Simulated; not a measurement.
# V2Zr2Ge2, PBEsol with spin-orbit coupling: a self-consistent calculation at fixed positions

Program: an electronic-structure code (development build), plane waves with its own PAW datasets. The cell is a known structure type with other elements put in, then strained and with its atoms displaced. It was generated, and needn't be a real material.

## Input

Lengths are in Å, energies in eV and positions fractional. Keys for the starting density, mixing and convergence are left out.

```yaml
crystal:
  lattice:
    - [3.732126, 0.03756, 0.0078]
    - [0.03756, 3.768324, -0.013934]
    - [0.015225, -0.027198, 7.275949]
  atoms:
    - { symbol: V, position: [0.033227, 0.01509, 0.035173] }
    - { symbol: V, position: [0.471769, 0.53707, 0.973244] }
    - { symbol: Zr, position: [0.499152, 0.079542, 0.622987] }
    - { symbol: Zr, position: [0.001391, 0.476296, 0.357376] }
    - { symbol: Ge, position: [0.497578, 0.971389, 0.239774] }
    - { symbol: Ge, position: [0.991303, 0.508197, 0.745073] }
kpoints:
  mp_grid: { grid: [5, 5, 3], shift: [0.5, 0.5, 0.5] }
magnetization:
  noncollinear: true
  spin_orbit: true
scf:
  occupations: { method: gaussian, width: 0.01 }
hamiltonian:
  pseudopotentials: { kind: paw_fr }
  xc: pbesol
basis:
  ecutwfc: 420
```

## Result

- Free energy: -22539.5574 eV per cell, -3756.5929 eV per atom (its zero depends on the PAW datasets)
- Energy extrapolated to zero smearing: -22539.5572 eV per cell
- Valence electrons: 78
- k-points at the start of the run: 38
- Spin: spinor wavefunctions, with every site's spin moment under 0.01 μB

Electrons near each atom are the smooth valence density's integral over a sphere (radii in Å: V 1.40, Zr 1.40, Ge 1.40). The spheres may overlap, only waves up to 11 Å⁻¹ are summed, and the values aren't ionic charges.

| Atom | Electrons |
|---|---|
| V 1 | 12.44 |
| V 2 | 12.38 |
| Zr 3 | 10.10 |
| Zr 4 | 10.10 |
| Ge 5 | 13.56 |
| Ge 6 | 13.41 |

Long-wave Fourier components of the smooth valence density, as its integral over the cell times exp(-iG·r), in electrons:

| h k l | d, Å | Re | Im |
|---|---|---|---|
| 0 0 1 | 7.276 | 9.78 | -1.47 |
| 0 1 0 | 3.768 | -0.79 | -0.89 |
| 1 0 0 | 3.732 | -0.07 | -3.44 |
| 0 0 2 | 3.638 | -5.22 | -3.16 |
| 0 1 -1 | 3.356 | -1.23 | 18.9 |
| 0 1 1 | 3.336 | 3.28 | -10.4 |
| 1 0 1 | 3.326 | -1.40 | 3.84 |
| 1 0 -1 | 3.314 | 0.38 | -10.6 |
| 1 1 0 | 2.678 | -12.6 | -2.80 |
| 0 1 -2 | 2.627 | 3.55 | 14.4 |
| 1 -1 0 | 2.625 | -12.6 | 1.04 |
| 1 0 2 | 2.611 | -1.81 | 1.62 |
| 0 1 2 | 2.607 | -1.05 | -16.1 |
| 1 0 -2 | 2.599 | -1.37 | -7.65 |

This state isn't known to be the ground state.
